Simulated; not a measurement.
# SrBa2ReO6F, PBE: a self-consistent calculation at fixed positions

Program: an electronic-structure code (development build), plane waves with its own PAW datasets. The cell is a crystal's, with a point defect. It was generated, and needn't be a real material.

## Input

Lengths are in Å, energies in eV and positions fractional. Keys for the starting density, mixing and convergence are left out.

```yaml
crystal:
  lattice:
    - [-0.001305, 4.339337, 4.35004]
    - [4.384893, -0.028056, 4.376791]
    - [4.351567, 4.332761, 0.00527]
  atoms:
    - { symbol: Sr, position: [0.488098, 0.51217, 0.494012] }
    - { symbol: Ba, position: [0.247648, 0.268446, 0.247234] }
    - { symbol: Ba, position: [0.749813, 0.754573, 0.759411] }
    - { symbol: Re, position: [0.99272, 0.002736, 0.00821] }
    - { symbol: O, position: [0.772059, 0.237498, 0.221058] }
    - { symbol: O, position: [0.231479, 0.798618, 0.211803] }
    - { symbol: O, position: [0.202953, 0.77468, 0.782626] }
    - { symbol: O, position: [0.762163, 0.237502, 0.804704] }
    - { symbol: O, position: [0.211215, 0.223824, 0.768307] }
    - { symbol: O, position: [0.805456, 0.78948, 0.182069] }
    - { symbol: F, position: [0.695787, 0.948979, 0.083309] }
kpoints:
  mp_grid: { grid: [4, 4, 4], shift: [0.0, 0.0, 0.0] }
magnetization:
  spin_polarized: false
scf:
  occupations: { method: fermi_dirac }
  lower_state_search: "off"
hamiltonian:
  pseudopotentials: { kind: paw }
  xc: pbe
basis:
  ecutwfc: 420
```

## Result

- Free energy: -30512.3455 eV per cell, -2773.8496 eV per atom (its zero depends on the PAW datasets)
- Energy extrapolated to zero smearing: -30512.2702 eV per cell
- Valence electrons: 88
- k-points at the start of the run: 36
- Spin: not polarised

Electrons near each atom are the smooth valence density's integral over a sphere (radii in Å: Sr 1.40, Ba 1.40, Re 1.40, O 0.95, F 0.96). The spheres may overlap, only waves up to 11 Å⁻¹ are summed, and the values aren't ionic charges.

| Atom | Electrons |
|---|---|
| Sr 1 | 8.25 |
| Ba 2 | 7.35 |
| Ba 3 | 7.34 |
| Re 4 | 15.54 |
| O 5 | 5.68 |
| O 6 | 5.71 |
| O 7 | 5.67 |
| O 8 | 5.78 |
| O 9 | 5.69 |
| O 10 | 7.83 |
| F 11 | 8.42 |

Long-wave Fourier components of the smooth valence density, as its integral over the cell times exp(-iG·r), in electrons:

| h k l | d, Å | Re | Im |
|---|---|---|---|
| 0 1 0 | 5.068 | 15.3 | 1.62 |
| 1 0 0 | 5.027 | 9.08 | 5.61 |
| 1 1 1 | 5.025 | 9.19 | 5.23 |
| 0 0 1 | 5.017 | 18.4 | -3.36 |
| 0 1 1 | 4.369 | 22.6 | -1.19 |
| 1 1 0 | 4.361 | 14.7 | 5.94 |
| 1 0 1 | 4.350 | 18.4 | 8.74 |
| 1 2 1 | 3.098 | 9.67 | 0.47 |
| 1 -1 0 | 3.095 | 11.7 | 4.65 |
| 0 1 -1 | 3.087 | 16.8 | 5.01 |
| 1 0 -1 | 3.075 | 9.30 | 6.00 |
| 2 1 1 | 3.072 | 7.98 | -0.20 |
| 1 1 2 | 3.070 | 13.9 | 7.23 |
| 0 2 1 | 2.645 | 6.52 | 0.43 |

This state isn't known to be the ground state.
